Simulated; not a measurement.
# Br6PdCs2, a composed functional: a self-consistent calculation at fixed positions

Program: an electronic-structure code (development build), plane waves with its own PAW datasets. The cell is a known structure type with other elements put in, at an estimated volume. It was generated, and needn't be a real material.

## Input

Lengths are in Å, energies in eV and positions fractional. Keys for the starting density, mixing and convergence are left out.

```yaml
crystal:
  lattice:
    - [0.0, 5.470619, 5.470619]
    - [5.470619, 0.0, 5.470619]
    - [5.470619, 5.470619, 0.0]
  atoms:
    - { symbol: Br, position: [0.79, 0.21, 0.21] }
    - { symbol: Br, position: [0.21, 0.79, 0.21] }
    - { symbol: Br, position: [0.21, 0.79, 0.79] }
    - { symbol: Br, position: [0.79, 0.21, 0.79] }
    - { symbol: Br, position: [0.21, 0.21, 0.79] }
    - { symbol: Br, position: [0.79, 0.79, 0.21] }
    - { symbol: Pd, position: [0.0, 0.0, 0.0] }
    - { symbol: Cs, position: [0.25, 0.25, 0.25] }
    - { symbol: Cs, position: [0.75, 0.75, 0.75] }
kpoints:
  mp_grid: { grid: [3, 3, 3], shift: [0.0, 0.0, 0.0] }
magnetization:
  spin_polarized: false
scf:
  occupations: { method: fermi_dirac, width: 0.0358 }
  lower_state_search: "off"
hamiltonian:
  pseudopotentials: { kind: paw }
  xc:
    exchange: { pbe: { weight: 1.0, kappa: 0.509, mu: 0.2406 } }
    correlation: pbe
basis:
  ecutwfc: 420
```

## Result

- Free energy: -35064.1094 eV per cell, -3896.0122 eV per atom (its zero depends on the PAW datasets)
- Energy extrapolated to zero smearing: -35064.1094 eV per cell
- Valence electrons: 78
- k-points at the start of the run: 4
- Spin: not polarised

Electrons near each atom are the smooth valence density's integral over a sphere (radii in Å: Br 1.40, Pd 1.40, Cs 1.40). The spheres may overlap, only waves up to 11 Å⁻¹ are summed, and the values aren't ionic charges.

| Atom | Electrons |
|---|---|
| Br 1 | 6.20 |
| Br 2 | 6.20 |
| Br 3 | 6.20 |
| Br 4 | 6.20 |
| Br 5 | 6.20 |
| Br 6 | 6.20 |
| Pd 7 | 18.11 |
| Cs 8 | 6.67 |
| Cs 9 | 6.67 |

Long-wave Fourier components of the smooth valence density, as its integral over the cell times exp(-iG·r), in electrons:

| h k l | d, Å | Re | Im |
|---|---|---|---|
| 0 0 1 | 6.317 | 24.6 | 0.00 |
| 0 1 0 | 6.317 | 24.6 | 0.00 |
| 1 0 0 | 6.317 | 24.6 | 0.00 |
| 1 1 1 | 6.317 | 24.6 | 0.00 |
| 0 1 1 | 5.471 | 15.1 | 0.00 |
| 1 0 1 | 5.471 | 15.1 | 0.00 |
| 1 1 0 | 5.471 | 15.1 | 0.00 |
| 0 1 -1 | 3.868 | 16.1 | 0.00 |
| 1 0 -1 | 3.868 | 16.1 | 0.00 |
| 1 1 2 | 3.868 | 16.1 | 0.00 |
| 1 2 1 | 3.868 | 16.1 | 0.00 |
| 1 -1 0 | 3.868 | 16.1 | 0.00 |
| 2 1 1 | 3.868 | 16.1 | 0.00 |
| 0 1 2 | 3.299 | 11.0 | 0.00 |

This state isn't known to be the ground state.
